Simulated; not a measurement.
# Ni4As4S4, a composed functional +U: a self-consistent calculation at fixed positions

Program: an electronic-structure code (development build), plane waves with its own PAW datasets. The cell is a slab in vacuum. It was generated, and needn't be a real material.

## Input

Lengths are in Å, energies in eV and positions fractional. Keys for the starting density, mixing and convergence are left out.

```yaml
crystal:
  lattice:
    - [5.861767, 0.0, 0.0]
    - [0.005603, 5.755995, 0.0]
    - [0.0, 0.0, 22.15745852]
  atoms:
    - { symbol: Ni, position: [0.031706, 0.003998, 0.38886718], spin: 2.0 }
    - { symbol: Ni, position: [0.522915, 0.989895, 0.50933249], spin: 2.0 }
    - { symbol: Ni, position: [0.498701, 0.49879, 0.383618], spin: 2.0 }
    - { symbol: Ni, position: [0.003342, 0.497762, 0.51525967], spin: 2.0 }
    - { symbol: As, position: [0.652321, 0.630466, 0.54622779], spin: 0.0 }
    - { symbol: As, position: [0.873419, 0.377713, 0.41113728], spin: 0.0 }
    - { symbol: As, position: [0.125322, 0.866208, 0.48178121], spin: 0.0 }
    - { symbol: As, position: [0.382758, 0.12404, 0.616382], spin: 0.0 }
    - { symbol: S, position: [0.389021, 0.361554, 0.48291395], spin: 0.0 }
    - { symbol: S, position: [0.129731, 0.612262, 0.61284534], spin: 0.0 }
    - { symbol: S, position: [0.88832, 0.133563, 0.54890708], spin: 0.0 }
    - { symbol: S, position: [0.611179, 0.887056, 0.41199838], spin: 0.0 }
kpoints:
  mp_grid: { grid: [3, 3, 1], shift: [0.0, 0.0, 0.0] }
magnetization:
  spin_polarized: true
scf:
  occupations: { method: fermi_dirac }
hamiltonian:
  pseudopotentials: { kind: paw }
  xc: { exchange: b88, correlation: pbe }
  hubbard:
    projectors: all-electron-ortho-atomic
    sites: [{ species: Ni, l: d, u_eff: 3.91 }]
efield:
  axis: 3
  dipole_correction: true
basis:
  ecutwfc: 420
```

## Result

- Free energy: -46469.9289 eV per cell, -3872.4941 eV per atom (its zero depends on the PAW datasets)
- Energy extrapolated to zero smearing: -46469.8251 eV per cell
- Valence electrons: 156
- k-points at the start of the run: 5
- Spin: collinear
- Total spin moment of the cell: about 2.0 μB

Electrons near each atom are the smooth valence density's integral over a sphere (radii in Å: Ni 1.38, As 1.40, S 1.32). The spheres may overlap, only waves up to 11 Å⁻¹ are summed, and the values aren't ionic charges. The spin moments are the program's own, from other spheres that don't overlap.

| Atom | Electrons | Spin moment, μB |
|---|---|---|
| Ni 1 | 17.32 | 0.89 |
| Ni 2 | 17.82 | 0.15 |
| Ni 3 | 17.23 | 1.01 |
| Ni 4 | 17.92 | 0.03 |
| As 5 | 13.81 | 0.00 |
| As 6 | 13.83 | 0.00 |
| As 7 | 13.95 | -0.02 |
| As 8 | 13.43 | -0.13 |
| S 9 | 5.23 | 0.01 |
| S 10 | 4.97 | 0.03 |
| S 11 | 5.15 | 0.01 |
| S 12 | 5.19 | 0.00 |

Long-wave Fourier components of the smooth valence density, as the integral over the cell of the density times exp(-iG·r), in electrons:

| h k l | d, Å | Re | Im |
|---|---|---|---|
| 0 0 1 | 22.157 | -136 | -14.1 |
| 0 0 2 | 11.079 | 87.2 | 20.7 |
| 0 0 3 | 7.386 | -32.1 | -15.8 |
| 1 0 0 | 5.862 | 0.76 | 0.35 |
| 0 1 0 | 5.756 | -0.29 | 0.41 |
| 1 0 1 | 5.667 | 5.07 | -9.51 |
| 1 0 -1 | 5.667 | -9.13 | 5.95 |
| 0 1 1 | 5.571 | -0.15 | 1.63 |
| 0 1 -1 | 5.571 | 0.74 | -7.15 |
| 0 0 4 | 5.539 | -5.54 | 0.55 |
| 1 0 2 | 5.181 | -4.33 | 17.6 |
| 1 0 -2 | 5.181 | 14.0 | -8.19 |
| 0 1 2 | 5.108 | 1.56 | 3.25 |
| 0 1 -2 | 5.108 | -1.91 | 13.9 |

This state isn't known to be the ground state.
